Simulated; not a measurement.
# AuSc2Si4Al6, r2SCAN: a self-consistent calculation at fixed positions

Program: an electronic-structure code (development build), plane waves with its own PAW datasets. The cell is a slab in vacuum. It was generated, and needn't be a real material.

## Input

Lengths are in Å, energies in eV and positions fractional. Keys for the starting density, mixing and convergence are left out.

```yaml
crystal:
  lattice:
    - [16.313195, 0.0, 0.0]
    - [-0.143468, -4.03012, 0.0]
    - [0.0, 0.0, 20.00065362]
  atoms:
    - { symbol: Au, position: [0.985011, 0.239739, 0.53716372] }
    - { symbol: Sc, position: [0.300526, 0.431017, 0.43053428] }
    - { symbol: Sc, position: [0.705568, 0.553195, 0.45953543] }
    - { symbol: Si, position: [0.414916, 0.540791, 0.54096764] }
    - { symbol: Si, position: [0.57937, 0.09029, 0.50542603] }
    - { symbol: Al, position: [0.047825, 0.808918, 0.48839039] }
    - { symbol: Al, position: [0.950546, 0.289805, 0.42498611] }
    - { symbol: Al, position: [0.435145, 0.988395, 0.48481694] }
    - { symbol: Al, position: [0.527195, 0.617234, 0.56926555] }
    - { symbol: Si, position: [0.184387, 0.977578, 0.47579606] }
    - { symbol: Si, position: [0.797896, 0.691355, 0.57501389] }
    - { symbol: Al, position: [0.157063, 0.403453, 0.54088862] }
    - { symbol: Al, position: [0.847118, 0.279548, 0.52082408] }
kpoints:
  mp_grid: { grid: [2, 5, 1], shift: [0.5, 0.5, 0.0] }
magnetization:
  spin_polarized: false
scf:
  occupations: { method: fermi_dirac }
  lower_state_search: "off"
hamiltonian:
  pseudopotentials: { kind: paw }
  xc: r2scan
efield:
  axis: 3
  dipole_correction: true
basis:
  ecutwfc: 500
```

## Result

- Free energy: -23230.0741 eV per cell, -1786.9288 eV per atom (its zero depends on the PAW datasets)
- Energy extrapolated to zero smearing: -23229.9143 eV per cell
- Valence electrons: 75
- k-points at the start of the run: 5
- Spin: not polarised

Electrons near each atom are the smooth valence density's integral over a sphere (radii in Å: Au 1.40, Sc 1.40, Si 1.40, Al 1.40). The spheres may overlap, only waves up to 11 Å⁻¹ are summed, and the values aren't ionic charges.

| Atom | Electrons |
|---|---|
| Au 1 | 18.20 |
| Sc 2 | 9.27 |
| Sc 3 | 9.28 |
| Si 4 | 3.75 |
| Si 5 | 3.27 |
| Al 6 | 2.43 |
| Al 7 | 2.04 |
| Al 8 | 2.36 |
| Al 9 | 2.44 |
| Si 10 | 3.48 |
| Si 11 | 3.14 |
| Al 12 | 2.07 |
| Al 13 | 2.56 |

Long-wave Fourier components of the smooth valence density, as its integral over the cell times exp(-iG·r), in electrons:

| h k l | d, Å | Re | Im |
|---|---|---|---|
| 0 0 1 | 20.001 | -70.2 | 0.00 |
| 1 0 0 | 16.303 | 11.5 | 1.27 |
| 1 0 1 | 12.637 | -14.6 | 2.56 |
| 1 0 -1 | 12.637 | -7.60 | -5.44 |
| 0 0 2 | 10.000 | 57.2 | -0.19 |
| 1 0 2 | 8.524 | 15.8 | -5.84 |
| 1 0 -2 | 8.524 | 4.20 | 9.77 |
| 2 0 0 | 8.151 | 5.57 | 4.69 |
| 2 0 1 | 7.549 | -6.06 | 4.31 |
| 2 0 -1 | 7.549 | -5.51 | -12.0 |
| 0 0 3 | 6.667 | -40.0 | 0.69 |
| 2 0 2 | 6.318 | 7.17 | -13.7 |
| 2 0 -2 | 6.318 | 5.54 | 16.8 |
| 1 0 3 | 6.171 | -14.7 | 8.26 |

This state isn't known to be the ground state.
